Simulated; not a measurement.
# K2F8Au2, PBE: a self-consistent calculation at fixed positions

Program: an electronic-structure code (development build), plane waves with its own PAW datasets. The cell is a known structure type with other elements put in, then strained and with its atoms displaced. It was generated, and needn't be a real material.

## Input

Lengths are in Å, energies in eV and positions fractional. Keys for the starting density, mixing and convergence are left out.

```yaml
crystal:
  lattice:
    - [0.189262, 6.503143, -0.11568]
    - [5.922156, 0.189262, -0.006982]
    - [3.062403, 3.457109, -5.835114]
  atoms:
    - { symbol: K, position: [0.26883, 0.266813, 0.492768] }
    - { symbol: K, position: [0.744559, 0.746399, 0.491653] }
    - { symbol: F, position: [0.756275, 0.280598, 0.767579] }
    - { symbol: F, position: [0.289466, 0.474919, 0.767621] }
    - { symbol: F, position: [0.454841, 0.963298, 0.764061] }
    - { symbol: F, position: [0.954913, 0.7951, 0.744407] }
    - { symbol: F, position: [0.704583, 0.541924, 0.23595] }
    - { symbol: F, position: [0.230544, 0.716027, 0.242126] }
    - { symbol: F, position: [0.031829, 0.21793, 0.250177] }
    - { symbol: F, position: [0.533831, 0.033101, 0.261216] }
    - { symbol: Au, position: [0.496605, 0.014128, 0.002952] }
    - { symbol: Au, position: [0.004521, 0.501069, 0.988229] }
kpoints:
  mp_grid: { grid: [3, 4, 3], shift: [0.5, 0.5, 0.5] }
magnetization:
  spin_polarized: false
scf:
  occupations: { method: fermi_dirac }
  lower_state_search: "off"
hamiltonian:
  pseudopotentials: { kind: paw }
  xc: pbe
basis:
  ecutwfc: 420
```

## Result

- Free energy: -35839.7914 eV per cell, -2986.6493 eV per atom (its zero depends on the PAW datasets)
- Energy extrapolated to zero smearing: -35839.7913 eV per cell
- Valence electrons: 112
- k-points at the start of the run: 18
- Spin: not polarised

Electrons near each atom are the smooth valence density's integral over a sphere (radii in Å: K 1.40, F 0.96, Au 1.40). The spheres may overlap, only waves up to 11 Å⁻¹ are summed, and the values aren't ionic charges.

| Atom | Electrons |
|---|---|
| K 1 | 7.83 |
| K 2 | 7.83 |
| F 3 | 6.72 |
| F 4 | 6.75 |
| F 5 | 6.62 |
| F 6 | 6.62 |
| F 7 | 6.66 |
| F 8 | 6.67 |
| F 9 | 6.62 |
| F 10 | 6.62 |
| Au 11 | 17.97 |
| Au 12 | 18.07 |

Long-wave Fourier components of the smooth valence density, as its integral over the cell times exp(-iG·r), in electrons:

| h k l | d, Å | Re | Im |
|---|---|---|---|
| 0 0 1 | 5.771 | 19.8 | 0.04 |
| 1 0 1 | 5.749 | 0.17 | 0.33 |
| 1 0 0 | 5.570 | -3.52 | -0.67 |
| 0 1 1 | 5.265 | -0.60 | -2.53 |
| 0 1 0 | 5.262 | -0.45 | -0.54 |
| 1 1 1 | 4.511 | -31.5 | 0.47 |
| 1 -1 0 | 4.245 | -29.1 | -1.11 |
| 1 1 2 | 3.600 | -40.3 | -1.16 |
| 1 1 0 | 3.510 | -35.7 | 2.33 |
| 1 -1 1 | 3.458 | -35.7 | -1.94 |
| 1 -1 -1 | 3.381 | -38.6 | 0.17 |
| 1 0 2 | 3.364 | 1.50 | -0.56 |
| 1 0 -1 | 3.257 | 0.53 | -1.62 |
| 2 0 1 | 3.245 | 15.0 | -0.65 |

This state isn't known to be the ground state.
